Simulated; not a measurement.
# Ni2Te2, PBE: a self-consistent calculation at fixed positions

Program: an electronic-structure code (development build), plane waves with its own PAW datasets. The cell is a known structure type with other elements put in, at an estimated volume. It was generated, and needn't be a real material.

## Input

Lengths are in Å, energies in eV and positions fractional. Keys for the starting density, mixing and convergence are left out.

```yaml
crystal:
  lattice:
    - [5.49257337, 2.74628669, 2.74628669]
    - [2.74628669, 5.49257337, 2.74628669]
    - [2.74628669, 2.74628669, 5.49257337]
  atoms:
    - { symbol: Ni, position: [0.0, 0.0, 0.0], spin: 2.0 }
    - { symbol: Ni, position: [0.5, 0.5, 0.5], spin: 2.0 }
    - { symbol: Te, position: [0.25, 0.25, 0.25] }
    - { symbol: Te, position: [0.75, 0.75, 0.75] }
kpoints:
  mp_grid: { grid: [5, 5, 5], shift: [0.0, 0.0, 0.0] }
magnetization:
  spin_polarized: true
scf:
  occupations: { method: fermi_dirac, width: 0.0501 }
hamiltonian:
  pseudopotentials: { kind: paw }
  xc: pbe
basis:
  ecutwfc: 420
```

## Result

- Free energy: -25639.3509 eV per cell, -6409.8377 eV per atom (its zero depends on the PAW datasets)
- Energy extrapolated to zero smearing: -25639.3361 eV per cell
- Valence electrons: 68
- k-points at the start of the run: 19
- Spin: collinear, with every site's spin moment under 0.01 μB

Electrons near each atom are the smooth valence density's integral over a sphere (radii in Å: Ni 1.38, Te 1.40). The spheres may overlap, only waves up to 11 Å⁻¹ are summed, and the values aren't ionic charges.

| Atom | Electrons |
|---|---|
| Ni 1 | 17.44 |
| Ni 2 | 17.44 |
| Te 3 | 14.04 |
| Te 4 | 14.04 |

Long-wave Fourier components of the smooth valence density, as the integral over the cell of the density times exp(-iG·r), in electrons:

| h k l | d, Å | Re | Im |
|---|---|---|---|
| 2 2 2 | 3.171 | 8.34 | 0.00 |
| 0 1 1 | 3.171 | 8.33 | 0.00 |
| 1 0 1 | 3.171 | 8.33 | 0.00 |
| 1 1 0 | 3.171 | 8.33 | 0.00 |
| 2 1 1 | 2.746 | 43.2 | 0.00 |
| 1 1 2 | 2.746 | 43.2 | 0.00 |
| 1 2 1 | 2.746 | 43.2 | 0.00 |
| 2 3 3 | 1.942 | 32.0 | 0.00 |
| 3 2 3 | 1.942 | 32.0 | 0.00 |
| 3 3 2 | 1.942 | 32.0 | 0.00 |
| 0 1 -1 | 1.942 | 32.0 | 0.00 |
| 1 0 -1 | 1.942 | 32.0 | 0.00 |
| 1 -1 0 | 1.942 | 32.0 | 0.00 |
| 3 3 4 | 1.656 | 8.54 | 0.00 |

This state isn't known to be the ground state.
